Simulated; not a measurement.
# Pb2Rb4Cl12, a composed functional: a self-consistent calculation at fixed positions

Program: an electronic-structure code (development build), plane waves with its own PAW datasets. The cell is a slab in vacuum. It was generated, and needn't be a real material.

## Input

Lengths are in Å, energies in eV and positions fractional. Keys for the starting density, mixing and convergence are left out.

```yaml
crystal:
  lattice:
    - [7.186306, 0.0, 0.0]
    - [3.684397, 6.350237, 0.0]
    - [0.0, 0.0, 24.770647]
  atoms:
    - { symbol: Pb, position: [0.044193, 0.045301, 0.02789] }
    - { symbol: Pb, position: [0.386485, 0.382155, 0.266559] }
    - { symbol: Rb, position: [0.366643, 0.388058, 0.086479] }
    - { symbol: Rb, position: [0.717775, 0.712157, 0.324091] }
    - { symbol: Rb, position: [0.041546, 0.057327, 0.207918] }
    - { symbol: Rb, position: [0.383482, 0.385481, 0.447245] }
    - { symbol: Cl, position: [0.53807, 0.544832, 0.206013] }
    - { symbol: Cl, position: [0.865496, 0.880666, 0.446516] }
    - { symbol: Cl, position: [0.877382, 0.373837, 0.08807] }
    - { symbol: Cl, position: [0.218166, 0.717205, 0.327512] }
    - { symbol: Cl, position: [0.883771, 0.874491, 0.085786] }
    - { symbol: Cl, position: [0.216627, 0.219268, 0.326066] }
    - { symbol: Cl, position: [0.543353, 0.051633, 0.206267] }
    - { symbol: Cl, position: [0.878074, 0.39128, 0.448201] }
    - { symbol: Cl, position: [0.374329, 0.880921, 0.087226] }
    - { symbol: Cl, position: [0.704868, 0.208158, 0.325971] }
    - { symbol: Cl, position: [0.042672, 0.550929, 0.207725] }
    - { symbol: Cl, position: [0.389304, 0.886599, 0.446944] }
kpoints:
  mp_grid: { grid: [3, 3, 1], shift: [0.5, 0.0, 0.0] }
magnetization:
  spin_polarized: false
scf:
  occupations: { method: fermi_dirac }
  lower_state_search: "off"
hamiltonian:
  pseudopotentials: { kind: paw }
  xc: { exchange: { pbe: 0.26, rpw86: 0.74 }, correlation: pbe }
basis:
  ecutwfc: 420
```

## Result

- Free energy: -50227.1125 eV per cell, -2790.3951 eV per atom (its zero depends on the PAW datasets)
- Energy extrapolated to zero smearing: -50226.9353 eV per cell
- Valence electrons: 148
- k-points at the start of the run: 5
- Spin: not polarised

Electrons near each atom are the smooth valence density's integral over a sphere (radii in Å: Pb 1.40, Rb 1.40, Cl 1.28). The spheres may overlap, only waves up to 11 Å⁻¹ are summed, and the values aren't ionic charges.

| Atom | Electrons |
|---|---|
| Pb 1 | 11.97 |
| Pb 2 | 11.98 |
| Rb 3 | 7.42 |
| Rb 4 | 7.42 |
| Rb 5 | 7.42 |
| Rb 6 | 7.41 |
| Cl 7 | 6.19 |
| Cl 8 | 5.95 |
| Cl 9 | 6.19 |
| Cl 10 | 6.15 |
| Cl 11 | 6.19 |
| Cl 12 | 6.16 |
| Cl 13 | 6.18 |
| Cl 14 | 5.96 |
| Cl 15 | 6.19 |
| Cl 16 | 6.19 |
| Cl 17 | 6.17 |
| Cl 18 | 5.94 |

Long-wave Fourier components of the smooth valence density, as its integral over the cell times exp(-iG·r), in electrons:

| h k l | d, Å | Re | Im |
|---|---|---|---|
| 0 0 1 | 24.771 | 3.69 | -96.3 |
| 0 0 2 | 12.385 | -5.91 | -1.15 |
| 0 0 3 | 8.257 | 5.17 | -21.9 |
| 0 1 0 | 6.350 | 1.40 | -11.7 |
| 1 1 0 | 6.293 | 10.1 | 7.05 |
| 1 0 0 | 6.216 | 1.23 | -11.3 |
| 0 0 4 | 6.193 | 14.6 | -10.1 |
| 0 1 1 | 6.151 | 3.81 | 3.65 |
| 0 1 -1 | 6.151 | 20.9 | -9.70 |
| 1 1 1 | 6.099 | 22.3 | -10.2 |
| 1 1 -1 | 6.099 | 0.57 | -5.01 |
| 1 0 1 | 6.029 | 5.40 | 2.98 |
| 1 0 -1 | 6.029 | 21.7 | -10.7 |
| 0 1 2 | 5.651 | 15.5 | -1.57 |

This state isn't known to be the ground state.
